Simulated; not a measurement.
# O10RbNb3Sr2, PBE: a self-consistent calculation at fixed positions

Program: an electronic-structure code (development build), plane waves with its own PAW datasets. The cell matches entry 1526803 of the Crystallography Open Database, at 1.000 times its volume per atom.

## Input

Lengths are in Å, energies in eV and positions fractional. Keys for the starting density, mixing and convergence are left out.

```yaml
crystal:
  lattice:
    - [3.8944, 0.0, 0.0]
    - [0.0, 3.8944, 0.0]
    - [0.0, 0.0, 15.271]
  atoms:
    - { symbol: O, position: [0.0, 0.5, 0.265] }
    - { symbol: O, position: [0.5, 0.0, 0.265] }
    - { symbol: O, position: [0.0, 0.5, 0.735] }
    - { symbol: O, position: [0.5, 0.0, 0.735] }
    - { symbol: O, position: [0.0, 0.0, 0.4] }
    - { symbol: O, position: [0.0, 0.0, 0.6] }
    - { symbol: Rb, position: [0.5, 0.5, 0.5] }
    - { symbol: O, position: [0.0, 0.5, 0.0] }
    - { symbol: O, position: [0.5, 0.0, 0.0] }
    - { symbol: Nb, position: [0.0, 0.0, 0.0] }
    - { symbol: Nb, position: [0.0, 0.0, 0.2887] }
    - { symbol: Nb, position: [0.0, 0.0, 0.7113] }
    - { symbol: Sr, position: [0.5, 0.5, 0.1461] }
    - { symbol: Sr, position: [0.5, 0.5, 0.8539] }
    - { symbol: O, position: [0.0, 0.0, 0.129] }
    - { symbol: O, position: [0.0, 0.0, 0.871] }
kpoints:
  mp_grid: { grid: [5, 5, 2], shift: [0.5, 0.5, 0.5] }
magnetization:
  spin_polarized: false
scf:
  occupations: { method: fermi_dirac, width: 0.0459 }
  lower_state_search: "off"
hamiltonian:
  pseudopotentials: { kind: paw }
  xc: pbe
basis:
  ecutwfc: 420
```

## Result

- Free energy: -29706.6574 eV per cell, -1856.6661 eV per atom (its zero depends on the PAW datasets)
- Energy extrapolated to zero smearing: -29706.6574 eV per cell
- Valence electrons: 128
- k-points at the start of the run: 6
- Spin: not polarised

Electrons near each atom are the smooth valence density's integral over a sphere (radii in Å: O 0.95, Rb 1.40, Nb 1.40, Sr 1.40). The spheres may overlap, only waves up to 11 Å⁻¹ are summed, and the values aren't ionic charges.

| Atom | Electrons |
|---|---|
| O 1 | 5.80 |
| O 2 | 5.80 |
| O 3 | 5.80 |
| O 4 | 5.80 |
| O 5 | 5.80 |
| O 6 | 5.80 |
| Rb 7 | 7.44 |
| O 8 | 5.82 |
| O 9 | 5.82 |
| Nb 10 | 12.36 |
| Nb 11 | 12.56 |
| Nb 12 | 12.56 |
| Sr 13 | 8.05 |
| Sr 14 | 8.05 |
| O 15 | 5.71 |
| O 16 | 5.71 |

Long-wave Fourier components of the smooth valence density, as its integral over the cell times exp(-iG·r), in electrons:

| h k l | d, Å | Re | Im |
|---|---|---|---|
| 0 0 1 | 15.271 | 17.7 | 0.00 |
| 0 0 2 | 7.636 | -13.8 | 0.00 |
| 0 0 3 | 5.090 | 15.2 | 0.00 |
| 0 1 0 | 3.894 | 28.3 | 0.00 |
| 1 0 0 | 3.894 | 28.3 | 0.00 |
| 0 0 4 | 3.818 | 23.4 | 0.00 |
| 0 1 1 | 3.774 | 1.22 | 0.00 |
| 0 1 -1 | 3.774 | 1.22 | 0.00 |
| 1 0 1 | 3.774 | 1.22 | 0.00 |
| 1 0 -1 | 3.774 | 1.22 | 0.00 |
| 0 1 2 | 3.469 | -5.32 | 0.00 |
| 0 1 -2 | 3.469 | -5.32 | 0.00 |
| 1 0 2 | 3.469 | -5.32 | 0.00 |
| 1 0 -2 | 3.469 | -5.32 | 0.00 |

This state isn't known to be the ground state.
